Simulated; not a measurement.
# Cl4Cr2, B3LYP5: a self-consistent calculation at fixed positions

Program: an electronic-structure code (development build), plane waves with its own PAW datasets. The cell is a known structure type with other elements put in, at an estimated volume. It was generated, and needn't be a real material.

## Input

Lengths are in Å, energies in eV and positions fractional. Keys for the starting density, mixing and convergence are left out.

```yaml
crystal:
  lattice:
    - [0.0, 5.42125672, 0.0]
    - [5.42125672, 0.0, 0.0]
    - [2.71062836, 2.71062836, -5.18725225]
  atoms:
    - { symbol: Cl, position: [0.375, 0.375, 0.75] }
    - { symbol: Cl, position: [0.625, 0.125, 0.25] }
    - { symbol: Cl, position: [0.875, 0.875, 0.75] }
    - { symbol: Cl, position: [0.125, 0.625, 0.25] }
    - { symbol: Cr, position: [0.0, 0.0, 0.0], spin: 3.0 }
    - { symbol: Cr, position: [0.75, 0.25, 0.5], spin: -3.0 }
kpoints:
  mp_grid: { grid: [4, 4, 4], shift: [0, 0, 0] }
magnetization:
  spin_polarized: true
scf:
  occupations: { method: fermi_dirac }
hamiltonian:
  pseudopotentials: { kind: paw }
  xc: b3lyp5
basis:
  ecutwfc: 420
```

## Result

- Free energy: -11100.2238 eV per cell, -1850.0373 eV per atom (its zero depends on the PAW datasets)
- Energy extrapolated to zero smearing: -11100.2238 eV per cell
- Valence electrons: 56
- k-points at the start of the run: 14
- Spin: collinear
- Total spin moment of the cell: about 0.0 μB

Electrons near each atom are the smooth valence density's integral over a sphere (radii in Å: Cl 1.28, Cr 1.40). The spheres may overlap, only waves up to 11 Å⁻¹ are summed, and the values aren't ionic charges. The spin moments are the program's own, from other spheres that don't overlap.

| Atom | Electrons | Spin moment, μB |
|---|---|---|
| Cl 1 | 6.32 | 0.00 |
| Cl 2 | 6.32 | 0.00 |
| Cl 3 | 6.32 | 0.00 |
| Cl 4 | 6.32 | 0.00 |
| Cr 5 | 13.20 | 3.25 |
| Cr 6 | 13.20 | -3.25 |

Long-wave Fourier components of the smooth valence density, as the integral over the cell of the density times exp(-iG·r), in electrons:

| h k l | d, Å | Re | Im |
|---|---|---|---|
| 0 1 0 | 4.805 | 11.5 | -11.5 |
| 0 1 1 | 4.805 | 11.5 | 11.5 |
| 1 0 0 | 4.805 | 11.5 | 11.5 |
| 1 0 1 | 4.805 | 11.5 | -11.5 |
| 1 1 0 | 3.083 | 19.0 | 14.8 |
| 1 1 2 | 3.083 | 19.0 | -14.8 |
| 1 -1 1 | 3.083 | 19.0 | 14.8 |
| 1 -1 -1 | 3.083 | 19.0 | -14.8 |
| 0 1 2 | 2.916 | 9.07 | -9.07 |
| 0 1 -1 | 2.916 | 9.07 | 9.07 |
| 1 0 2 | 2.916 | 9.07 | 9.07 |
| 1 0 -1 | 2.916 | 9.07 | -9.07 |
| 0 2 1 | 2.711 | 5.70 | 0.00 |
| 2 0 1 | 2.711 | 5.70 | 0.00 |

This state isn't known to be the ground state.
